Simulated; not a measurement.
# F6KTl2Mo, a composed functional: a self-consistent calculation at fixed positions

Program: an electronic-structure code (development build), plane waves with its own PAW datasets. The cell is strained, with displaced atoms. It was generated, and needn't be a real material.

## Input

Lengths are in Å, energies in eV and positions fractional. Keys for the starting density, mixing and convergence are left out.

```yaml
crystal:
  lattice:
    - [0.206927, 4.314482, 4.233347]
    - [4.484435, 0.06774, 4.372534]
    - [4.628285, 4.597519, -0.076109]
  atoms:
    - { symbol: F, position: [0.740183, 0.222866, 0.240438] }
    - { symbol: F, position: [0.236827, 0.819424, 0.205882] }
    - { symbol: F, position: [0.248725, 0.766358, 0.769255] }
    - { symbol: F, position: [0.782443, 0.198605, 0.814664] }
    - { symbol: F, position: [0.235727, 0.210034, 0.807323] }
    - { symbol: F, position: [0.729711, 0.82799, 0.232709] }
    - { symbol: K, position: [0.504852, 0.482001, 0.484572] }
    - { symbol: Tl, position: [0.265522, 0.262662, 0.205447] }
    - { symbol: Tl, position: [0.753252, 0.767205, 0.76285] }
    - { symbol: Mo, position: [0.009929, 0.001942, 0.98979] }
kpoints:
  mp_grid: { grid: [4, 4, 4], shift: [0.0, 0.0, 0.0] }
magnetization:
  spin_polarized: false
scf:
  occupations: { method: tetrahedron }
  lower_state_search: "off"
hamiltonian:
  pseudopotentials: { kind: paw }
  xc: { exchange: b88, correlation: pbe }
basis:
  ecutwfc: 420
```

## Result

- Free energy: -34348.7198 eV per cell, -3434.8720 eV per atom (its zero depends on the PAW datasets)
- Valence electrons: 91
- k-points at the start of the run: 36
- Spin: not polarised

Electrons near each atom are the smooth valence density's integral over a sphere (radii in Å: F 0.96, K 1.40, Tl 1.40, Mo 1.40). The spheres may overlap, only waves up to 11 Å⁻¹ are summed, and the values aren't ionic charges.

| Atom | Electrons |
|---|---|
| F 1 | 6.72 |
| F 2 | 6.74 |
| F 3 | 6.71 |
| F 4 | 6.83 |
| F 5 | 6.78 |
| F 6 | 6.73 |
| K 7 | 8.00 |
| Tl 8 | 11.13 |
| Tl 9 | 11.12 |
| Mo 10 | 13.61 |

Long-wave Fourier components of the smooth valence density, as its integral over the cell times exp(-iG·r), in electrons:

| h k l | d, Å | Re | Im |
|---|---|---|---|
| 0 0 1 | 5.275 | 16.1 | -0.45 |
| 1 1 1 | 5.153 | 6.98 | -1.54 |
| 0 1 0 | 5.057 | 15.4 | -1.65 |
| 1 0 0 | 4.844 | 4.23 | -0.61 |
| 0 1 1 | 4.442 | 10.5 | -2.79 |
| 1 0 1 | 4.408 | 12.1 | 0.90 |
| 1 1 0 | 4.337 | 11.0 | 2.17 |
| 1 1 2 | 3.261 | 17.9 | 2.04 |
| 0 1 -1 | 3.172 | 21.0 | -2.68 |
| 1 2 1 | 3.130 | 17.5 | -1.53 |
| 1 0 -1 | 3.077 | 15.9 | -7.04 |
| 2 1 1 | 3.017 | 15.9 | 2.31 |
| 1 -1 0 | 3.011 | 16.0 | 1.71 |
| 1 0 2 | 2.750 | -2.14 | -0.13 |

This state isn't known to be the ground state.
